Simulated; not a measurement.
# ZrNi3, PBE: a self-consistent calculation at fixed positions

Program: an electronic-structure code (development build), plane waves with its own PAW datasets. The cell is a known structure type with other elements put in, then strained and with its atoms displaced. It was generated, and needn't be a real material.

## Input

Lengths are in Å, energies in eV and positions fractional. Keys for the starting density, mixing and convergence are left out.

```yaml
crystal:
  lattice:
    - [3.681772, -0.072382, -0.095463]
    - [-0.072382, 3.668903, 0.028704]
    - [-0.095463, 0.028704, 3.718808]
  atoms:
    - { symbol: Zr, position: [0.008827, 0.001231, 0.011456] }
    - { symbol: Ni, position: [0.981336, 0.491444, 0.512307] }
    - { symbol: Ni, position: [0.471696, 0.989036, 0.486584] }
    - { symbol: Ni, position: [0.537672, 0.535418, 0.984992] }
kpoints:
  mp_grid: { grid: [5, 5, 5], shift: [0.0, 0.0, 0.5] }
magnetization:
  spin_polarized: false
scf:
  occupations: { method: fermi_dirac }
  lower_state_search: "off"
hamiltonian:
  pseudopotentials: { kind: paw }
  xc: pbe
basis:
  ecutwfc: 420
```

## Result

- Free energy: -21704.2864 eV per cell, -5426.0716 eV per atom (its zero depends on the PAW datasets)
- Energy extrapolated to zero smearing: -21704.2660 eV per cell
- Valence electrons: 66
- k-points at the start of the run: 63
- Spin: not polarised

Electrons near each atom are the smooth valence density's integral over a sphere (radii in Å: Zr 1.40, Ni 1.38). The spheres may overlap, only waves up to 11 Å⁻¹ are summed, and the values aren't ionic charges.

| Atom | Electrons |
|---|---|
| Zr 1 | 10.52 |
| Ni 2 | 17.99 |
| Ni 3 | 18.02 |
| Ni 4 | 18.03 |

Long-wave Fourier components of the smooth valence density, as its integral over the cell times exp(-iG·r), in electrons:

| h k l | d, Å | Re | Im |
|---|---|---|---|
| 0 0 1 | 3.715 | -7.51 | 0.76 |
| 1 0 0 | 3.676 | -6.99 | 2.19 |
| 0 1 0 | 3.667 | -7.18 | 3.46 |
| 1 0 -1 | 2.682 | -6.81 | 3.00 |
| 1 -1 0 | 2.648 | -7.59 | -2.63 |
| 0 1 1 | 2.628 | -7.44 | -0.99 |
| 0 1 -1 | 2.591 | -7.16 | 6.12 |
| 1 0 1 | 2.549 | -7.99 | 3.95 |
| 1 1 0 | 2.547 | -8.40 | -11.0 |
| 1 -1 -1 | 2.206 | 37.4 | 0.74 |
| 1 1 -1 | 2.126 | 34.3 | -1.28 |
| 1 -1 1 | 2.110 | 35.9 | 2.41 |
| 1 1 1 | 2.076 | 34.2 | 0.20 |
| 0 0 2 | 1.857 | 31.6 | 1.60 |

This state isn't known to be the ground state.
